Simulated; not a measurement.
# Ga2Se4Pb, r2SCAN with spin-orbit coupling: a self-consistent calculation at fixed positions

Program: an electronic-structure code (development build), plane waves with its own PAW datasets. The cell is a known structure type with other elements put in, at an estimated volume. It was generated, and needn't be a real material.

## Input

Lengths are in Å, energies in eV and positions fractional. Keys for the starting density, mixing and convergence are left out.

```yaml
crystal:
  lattice:
    - [0.0, 5.388686, 0.0]
    - [5.388686, 0.0, 0.0]
    - [2.694343, 2.694343, -5.212532]
  atoms:
    - { symbol: Ga, position: [0.75, 0.25, 0.5] }
    - { symbol: Se, position: [0.3738, 0.4384, 0.7104] }
    - { symbol: Se, position: [0.5616, 0.0842, 0.2896] }
    - { symbol: Se, position: [0.9158, 0.8512, 0.7104] }
    - { symbol: Se, position: [0.1488, 0.6262, 0.2896] }
    - { symbol: Ga, position: [0.5, 0.5, 0.0] }
    - { symbol: Pb, position: [0.0, 0.0, 0.0] }
kpoints:
  mp_grid: { grid: [4, 4, 4], shift: [0.0, 0.0, 0.5] }
magnetization:
  noncollinear: true
  spin_orbit: true
scf:
  occupations: { method: cold, width: 0.0111 }
hamiltonian:
  pseudopotentials: { kind: paw_fr }
  xc: r2scan
basis:
  ecutwfc: 500
```

## Result

- Free energy: -41362.7972 eV per cell, -5908.9710 eV per atom (its zero depends on the PAW datasets)
- Energy extrapolated to zero smearing: -41362.7973 eV per cell
- Valence electrons: 104
- k-points at the start of the run: 12
- Spin: spinor wavefunctions, with every site's spin moment under 0.01 μB

Electrons near each atom are the smooth valence density's integral over a sphere (radii in Å: Ga 1.40, Se 1.40, Pb 1.40). The spheres may overlap, only waves up to 11 Å⁻¹ are summed, and the values aren't ionic charges.

| Atom | Electrons |
|---|---|
| Ga 1 | 12.27 |
| Se 2 | 15.26 |
| Se 3 | 15.26 |
| Se 4 | 15.26 |
| Se 5 | 15.26 |
| Ga 6 | 12.34 |
| Pb 7 | 12.47 |

Long-wave Fourier components of the smooth valence density, as its integral over the cell times exp(-iG·r), in electrons:

| h k l | d, Å | Re | Im |
|---|---|---|---|
| 0 0 1 | 5.213 | -2.69 | 0.00 |
| 0 1 0 | 4.787 | -2.68 | -2.32 |
| 1 0 0 | 4.787 | -2.68 | 2.32 |
| 0 1 1 | 4.787 | -2.68 | 2.32 |
| 1 0 1 | 4.787 | -2.68 | -2.32 |
| 1 1 1 | 3.810 | 7.48 | 0.00 |
| 1 -1 0 | 3.810 | 7.48 | 0.00 |
| 1 1 0 | 3.076 | 26.4 | 41.2 |
| 1 -1 1 | 3.076 | 26.4 | 41.2 |
| 1 -1 -1 | 3.076 | 26.4 | -41.2 |
| 1 1 2 | 3.076 | 26.4 | -41.2 |
| 0 1 -1 | 2.920 | 1.16 | 12.3 |
| 1 0 -1 | 2.920 | 1.16 | -12.3 |
| 0 1 2 | 2.920 | 1.16 | -12.3 |

This state isn't known to be the ground state.
